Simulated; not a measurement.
# N2Zn2Li2, a composed functional: a self-consistent calculation at fixed positions

Program: an electronic-structure code (development build), plane waves with its own PAW datasets. The cell is disordered. It was generated, and needn't be a real material.

## Input

Lengths are in Å, energies in eV and positions fractional. Keys for the starting density, mixing and convergence are left out.

```yaml
crystal:
  lattice:
    - [5.10209, 0.535123, 0.04538]
    - [0.379017, 3.378647, -0.08581]
    - [-0.546059, -0.524877, 3.752383]
  atoms:
    - { symbol: "N", position: [0.775517, 0.37185, 0.568174] }
    - { symbol: "N", position: [0.920865, 0.091942, 0.181015] }
    - { symbol: Zn, position: [0.996822, 0.822563, 0.671983] }
    - { symbol: Zn, position: [0.224586, 0.389213, 0.155167] }
    - { symbol: Li, position: [0.449183, 0.042132, 0.642234] }
    - { symbol: Li, position: [0.629075, 0.623213, 0.107261] }
kpoints:
  mp_grid: { grid: [4, 6, 5], shift: [0.0, 0.0, 0.5] }
magnetization:
  spin_polarized: false
scf:
  occupations: { method: fermi_dirac }
  lower_state_search: "off"
hamiltonian:
  pseudopotentials: { kind: paw }
  xc: { exchange: { rpbe: 0.48, slater: 0.52 }, correlation: lda }
basis:
  ecutwfc: 420
```

## Result

- Free energy: -7771.1550 eV per cell, -1295.1925 eV per atom (its zero depends on the PAW datasets)
- Energy extrapolated to zero smearing: -7771.1367 eV per cell
- Valence electrons: 40
- k-points at the start of the run: 62
- Spin: not polarised

Electrons near each atom are the smooth valence density's integral over a sphere (radii in Å: N 1.02, Zn 1.40, Li 1.40). The spheres may overlap, only waves up to 11 Å⁻¹ are summed, and the values aren't ionic charges.

| Atom | Electrons |
|---|---|
| N 1 | 4.72 |
| N 2 | 4.73 |
| Zn 3 | 11.83 |
| Zn 4 | 11.48 |
| Li 5 | 2.93 |
| Li 6 | 3.19 |

Long-wave Fourier components of the smooth valence density, as the integral over the cell of the density times exp(-iG·r), in electrons:

| h k l | d, Å | Re | Im |
|---|---|---|---|
| 1 0 0 | 4.979 | 12.5 | -2.64 |
| 0 0 1 | 3.743 | -0.69 | -1.07 |
| 0 1 0 | 3.284 | -2.04 | -1.48 |
| 1 0 -1 | 3.171 | 3.48 | -9.27 |
| 1 1 0 | 3.023 | 0.81 | 8.37 |
| 1 0 1 | 2.840 | -7.75 | -2.21 |
| 0 1 -1 | 2.676 | 5.83 | -10.6 |
| 1 1 -1 | 2.634 | -1.90 | -4.22 |
| 1 -1 0 | 2.526 | 6.74 | -0.45 |
| 2 0 0 | 2.489 | 0.42 | 0.47 |
| 0 1 1 | 2.303 | -12.6 | 3.05 |
| 2 1 0 | 2.199 | 13.1 | 15.7 |
| 2 0 -1 | 2.191 | -2.94 | -13.1 |
| 1 -1 1 | 2.152 | 17.7 | 4.68 |

This state isn't known to be the ground state.
